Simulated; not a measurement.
# Ir3PrB2, a composed functional: a self-consistent calculation at fixed positions

Program: an electronic-structure code (development build), plane waves with its own PAW datasets. The cell is strained, with displaced atoms. It was generated, and needn't be a real material.

## Input

Lengths are in Å, energies in eV and positions fractional. Keys for the starting density, mixing and convergence are left out.

```yaml
crystal:
  lattice:
    - [2.813348, 4.771236, 0.003844]
    - [-2.801385, 4.764329, -0.060968]
    - [0.036497, -0.018572, 3.082976]
  atoms:
    - { symbol: Ir, position: [0.477994, 0.518071, 0.515411] }
    - { symbol: Ir, position: [0.450675, 0.047587, 0.370968] }
    - { symbol: Ir, position: [0.008455, 0.502863, 0.499713] }
    - { symbol: Pr, position: [0.028109, 0.016447, 0.988465] }
    - { symbol: B, position: [0.345451, 0.271991, 0.905166] }
    - { symbol: B, position: [0.691469, 0.661693, 0.982319] }
kpoints:
  mp_grid: { grid: [4, 4, 6], shift: [0.5, 0.0, 0.5] }
magnetization:
  spin_polarized: false
scf:
  occupations: { method: fermi_dirac }
  lower_state_search: "off"
hamiltonian:
  pseudopotentials: { kind: paw }
  xc: { exchange: { b88: 0.81, slater: 0.19 }, correlation: vwn5 }
basis:
  ecutwfc: 420
```

## Result

- Free energy: -43261.3000 eV per cell, -7210.2167 eV per atom (its zero depends on the PAW datasets)
- Energy extrapolated to zero smearing: -43261.1066 eV per cell
- Valence electrons: 70
- k-points at the start of the run: 48
- Spin: not polarised

Electrons near each atom are the smooth valence density's integral over a sphere (radii in Å: Ir 1.40, Pr 1.40, B 1.15). The spheres may overlap, only waves up to 11 Å⁻¹ are summed, and the values aren't ionic charges.

| Atom | Electrons |
|---|---|
| Ir 1 | 16.18 |
| Ir 2 | 16.82 |
| Ir 3 | 16.41 |
| Pr 4 | 10.68 |
| B 5 | 3.93 |
| B 6 | 3.05 |

Long-wave Fourier components of the smooth valence density, as the integral over the cell of the density times exp(-iG·r), in electrons:

| h k l | d, Å | Re | Im |
|---|---|---|---|
| 1 0 0 | 4.843 | -6.00 | -8.20 |
| 0 1 0 | 4.832 | -6.61 | -3.52 |
| 1 1 0 | 4.768 | -7.83 | -1.65 |
| 0 0 1 | 3.082 | -19.0 | -5.01 |
| 1 -1 0 | 2.807 | -0.66 | -4.02 |
| 2 1 0 | 2.769 | -2.77 | 0.25 |
| 1 2 0 | 2.763 | -2.24 | 1.54 |
| 0 1 -1 | 2.630 | 16.7 | 6.93 |
| 1 0 1 | 2.617 | 7.62 | 7.96 |
| 1 1 -1 | 2.603 | 9.14 | -9.05 |
| 1 0 -1 | 2.584 | 10.1 | -2.10 |
| 1 1 1 | 2.574 | 8.30 | 4.55 |
| 0 1 1 | 2.568 | 13.5 | -6.40 |
| 2 0 0 | 2.422 | 24.0 | 4.81 |

This state isn't known to be the ground state. Spin polarisation was switched off, and a magnetic state may lie much lower.
